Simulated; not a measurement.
# Ni4Ge4Ti4, r2SCAN with spin-orbit coupling: a self-consistent calculation at fixed positions

Program: an electronic-structure code (development build), plane waves with its own PAW datasets. The cell is a known structure type with other elements put in, at an estimated volume. It was generated, and needn't be a real material.

## Input

Lengths are in Å, energies in eV and positions fractional. Keys for the starting density, mixing and convergence are left out.

```yaml
crystal:
  lattice:
    - [6.251297, 0.0, 0.0]
    - [0.0, 7.134739, 0.0]
    - [0.0, 0.0, 3.731216]
  atoms:
    - { symbol: Ni, position: [0.142, 0.5609, 0.25] }
    - { symbol: Ni, position: [0.858, 0.4391, 0.75] }
    - { symbol: Ni, position: [0.642, 0.9391, 0.25] }
    - { symbol: Ni, position: [0.358, 0.0609, 0.75] }
    - { symbol: Ge, position: [0.7651, 0.6229, 0.25] }
    - { symbol: Ge, position: [0.2349, 0.3771, 0.75] }
    - { symbol: Ge, position: [0.2651, 0.8771, 0.25] }
    - { symbol: Ge, position: [0.7349, 0.1229, 0.75] }
    - { symbol: Ti, position: [0.0212, 0.1803, 0.25] }
    - { symbol: Ti, position: [0.9788, 0.8197, 0.75] }
    - { symbol: Ti, position: [0.5212, 0.3197, 0.25] }
    - { symbol: Ti, position: [0.4788, 0.6803, 0.75] }
kpoints:
  mp_grid: { grid: [3, 3, 5], shift: [0.0, 0.0, 0.0] }
magnetization:
  noncollinear: true
  spin_orbit: true
scf:
  occupations: { method: fermi_dirac }
hamiltonian:
  pseudopotentials: { kind: paw_fr }
  xc: r2scan
basis:
  ecutwfc: 500
```

## Result

- Free energy: -50598.6078 eV per cell, -4216.5507 eV per atom (its zero depends on the PAW datasets)
- Energy extrapolated to zero smearing: -50598.5220 eV per cell
- Valence electrons: 176
- k-points at the start of the run: 12
- Spin: spinor wavefunctions, with every site's spin moment under 0.01 μB

Electrons near each atom are the smooth valence density's integral over a sphere (radii in Å: Ni 1.38, Ge 1.40, Ti 1.40). The spheres may overlap, only waves up to 11 Å⁻¹ are summed, and the values aren't ionic charges.

| Atom | Electrons |
|---|---|
| Ni 1 | 17.98 |
| Ni 2 | 17.98 |
| Ni 3 | 17.98 |
| Ni 4 | 17.98 |
| Ge 5 | 13.50 |
| Ge 6 | 13.50 |
| Ge 7 | 13.50 |
| Ge 8 | 13.50 |
| Ti 9 | 10.88 |
| Ti 10 | 10.88 |
| Ti 11 | 10.88 |
| Ti 12 | 10.88 |

Long-wave Fourier components of the smooth valence density, as its integral over the cell times exp(-iG·r), in electrons:

| h k l | d, Å | Re | Im |
|---|---|---|---|
| 1 1 0 | 4.702 | -24.2 | 0.00 |
| 1 -1 0 | 4.702 | -24.2 | 0.00 |
| 0 2 0 | 3.567 | 22.5 | 0.00 |
| 0 1 1 | 3.306 | 21.6 | 0.00 |
| 0 1 -1 | 3.306 | -21.6 | 0.00 |
| 2 0 0 | 3.126 | -21.9 | 0.00 |
| 1 2 0 | 3.098 | 6.46 | 0.00 |
| 1 -2 0 | 3.098 | -6.46 | 0.00 |
| 1 1 1 | 2.923 | 10.1 | 0.00 |
| 1 1 -1 | 2.923 | -10.1 | 0.00 |
| 1 -1 1 | 2.923 | 10.1 | 0.00 |
| 1 -1 -1 | 2.923 | -10.1 | 0.00 |
| 2 1 0 | 2.863 | 7.87 | 0.00 |
| 2 -1 0 | 2.863 | -7.87 | 0.00 |

This state isn't known to be the ground state.
